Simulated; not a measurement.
# Be4SSe3, PBE with spin-orbit coupling: a self-consistent calculation at fixed positions

Program: an electronic-structure code (development build), plane waves with its own PAW datasets. The cell is a crystal's, with a point defect. It was generated, and needn't be a real material.

## Input

Lengths are in Å, energies in eV and positions fractional. Keys for the starting density, mixing and convergence are left out.

```yaml
crystal:
  lattice:
    - [-5.072048, 0.064827, -0.167703]
    - [0.167703, 0.042362, 4.779033]
    - [2.555049, 4.857398, 2.51573]
  atoms:
    - { symbol: Be, position: [0.995149, 0.960361, 0.999465] }
    - { symbol: Be, position: [0.475876, 0.505013, 0.994199] }
    - { symbol: Be, position: [0.708735, 0.760791, 0.511054] }
    - { symbol: Be, position: [0.218261, 0.271719, 0.463096] }
    - { symbol: S, position: [0.909031, 0.110345, 0.285955] }
    - { symbol: Se, position: [0.346746, 0.670389, 0.214551] }
    - { symbol: Se, position: [0.5613, 0.915328, 0.708806] }
    - { symbol: Se, position: [0.150964, 0.419714, 0.720763] }
kpoints:
  mp_grid: { grid: [4, 4, 4], shift: [0.5, 0.5, 0.0] }
magnetization:
  noncollinear: true
  spin_orbit: true
scf:
  occupations: { method: methfessel_paxton, width: 0.2588 }
hamiltonian:
  pseudopotentials: { kind: paw_fr }
  xc: pbe
basis:
  ecutwfc: 420
```

## Result

- Free energy: -17684.3601 eV per cell, -2210.5450 eV per atom (its zero depends on the PAW datasets)
- Energy extrapolated to zero smearing: -17684.3601 eV per cell
- Valence electrons: 62
- k-points at the start of the run: 32
- Spin: spinor wavefunctions, with every site's spin moment under 0.01 μB

Electrons near each atom are the smooth valence density's integral over a sphere (radii in Å: Be 1.31, S 1.32, Se 1.40). The spheres may overlap, only waves up to 11 Å⁻¹ are summed, and the values aren't ionic charges.

| Atom | Electrons |
|---|---|
| Be 1 | 2.41 |
| Be 2 | 2.58 |
| Be 3 | 2.40 |
| Be 4 | 3.15 |
| S 5 | 5.58 |
| Se 6 | 15.58 |
| Se 7 | 15.51 |
| Se 8 | 15.42 |

Long-wave Fourier components of the smooth valence density, as its integral over the cell times exp(-iG·r), in electrons:

| h k l | d, Å | Re | Im |
|---|---|---|---|
| 0 0 1 | 4.867 | -3.94 | 8.85 |
| 1 0 0 | 4.541 | -8.65 | -14.7 |
| 1 0 -1 | 4.442 | 2.26 | -1.91 |
| 0 1 1 | 4.316 | 5.28 | 5.58 |
| 0 1 0 | 4.252 | -3.44 | 9.37 |
| 1 -1 -1 | 3.596 | 8.10 | 0.75 |
| 1 1 0 | 3.359 | -7.42 | 1.76 |
| 1 -1 0 | 2.899 | -9.75 | 31.6 |
| 1 -1 -2 | 2.886 | 1.42 | -34.0 |
| 1 1 1 | 2.806 | 3.71 | -31.9 |
| 1 0 1 | 2.766 | -3.12 | -1.21 |
| 1 1 -1 | 2.725 | 12.0 | 30.5 |
| 0 1 2 | 2.707 | 9.10 | -5.01 |
| 1 0 -2 | 2.699 | 11.1 | 4.95 |

This state isn't known to be the ground state.
